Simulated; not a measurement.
# PdK2Cl6, PBE +U: a self-consistent calculation at fixed positions

Program: an electronic-structure code (development build), plane waves with its own PAW datasets. The cell is a known structure type with other elements put in, at an estimated volume. It was generated, and needn't be a real material.

## Input

Lengths are in Å, energies in eV and positions fractional. Keys for the starting density, mixing and convergence are left out.

```yaml
crystal:
  lattice:
    - [0.0, 4.79897277, 4.79897277]
    - [4.79897277, 0.0, 4.79897277]
    - [4.79897277, 4.79897277, 0.0]
  atoms:
    - { symbol: Pd, position: [0.0, 0.0, 0.0] }
    - { symbol: K, position: [0.25, 0.25, 0.25] }
    - { symbol: K, position: [0.75, 0.75, 0.75] }
    - { symbol: Cl, position: [0.75, 0.25, 0.25] }
    - { symbol: Cl, position: [0.25, 0.75, 0.25] }
    - { symbol: Cl, position: [0.25, 0.75, 0.75] }
    - { symbol: Cl, position: [0.75, 0.25, 0.75] }
    - { symbol: Cl, position: [0.25, 0.25, 0.75] }
    - { symbol: Cl, position: [0.75, 0.75, 0.25] }
kpoints:
  mp_grid: { grid: [3, 3, 3], shift: [0.0, 0.0, 0.0] }
magnetization:
  spin_polarized: true
scf:
  occupations: { method: methfessel_paxton, width: 0.0951 }
hamiltonian:
  pseudopotentials: { kind: paw }
  xc: pbe
  hubbard:
    projectors: all-electron-ortho-atomic
    sites: [{ species: Pd, l: d, u_eff: 2.94 }]
basis:
  ecutwfc: 420
```

## Result

- Free energy: -16534.2087 eV per cell, -1837.1343 eV per atom (its zero depends on the PAW datasets)
- Energy extrapolated to zero smearing: -16534.2087 eV per cell
- Valence electrons: 78
- k-points at the start of the run: 4
- Spin: collinear, with every site's spin moment under 0.01 μB

Electrons near each atom are the smooth valence density's integral over a sphere (radii in Å: Pd 1.40, K 1.40, Cl 1.28). The spheres may overlap, only waves up to 11 Å⁻¹ are summed, and the values aren't ionic charges.

| Atom | Electrons |
|---|---|
| Pd 1 | 17.29 |
| K 2 | 7.80 |
| K 3 | 7.80 |
| Cl 4 | 6.16 |
| Cl 5 | 6.16 |
| Cl 6 | 6.16 |
| Cl 7 | 6.16 |
| Cl 8 | 6.16 |
| Cl 9 | 6.16 |

Eigenvalues of the Hubbard occupation matrices (spin up; spin down):

- Pd 1 4d: 0.68 0.68 0.99 0.99 0.99; 0.68 0.68 0.99 0.99 0.99

Long-wave Fourier components of the smooth valence density, as its integral over the cell times exp(-iG·r), in electrons:

| h k l | d, Å | Re | Im |
|---|---|---|---|
| 1 1 1 | 5.541 | 15.5 | 0.00 |
| 0 0 1 | 5.541 | 15.5 | 0.00 |
| 0 1 0 | 5.541 | 15.5 | 0.00 |
| 1 0 0 | 5.541 | 15.5 | 0.00 |
| 0 1 1 | 4.799 | 11.8 | 0.00 |
| 1 0 1 | 4.799 | 11.8 | 0.00 |
| 1 1 0 | 4.799 | 11.8 | 0.00 |
| 1 1 2 | 3.393 | 15.3 | 0.00 |
| 1 2 1 | 3.393 | 15.3 | 0.00 |
| 1 -1 0 | 3.393 | 15.3 | 0.00 |
| 2 1 1 | 3.393 | 15.3 | 0.00 |
| 0 1 -1 | 3.393 | 15.3 | 0.00 |
| 1 0 -1 | 3.393 | 15.3 | 0.00 |
| 0 1 2 | 2.894 | 11.2 | 0.00 |

This state isn't known to be the ground state.
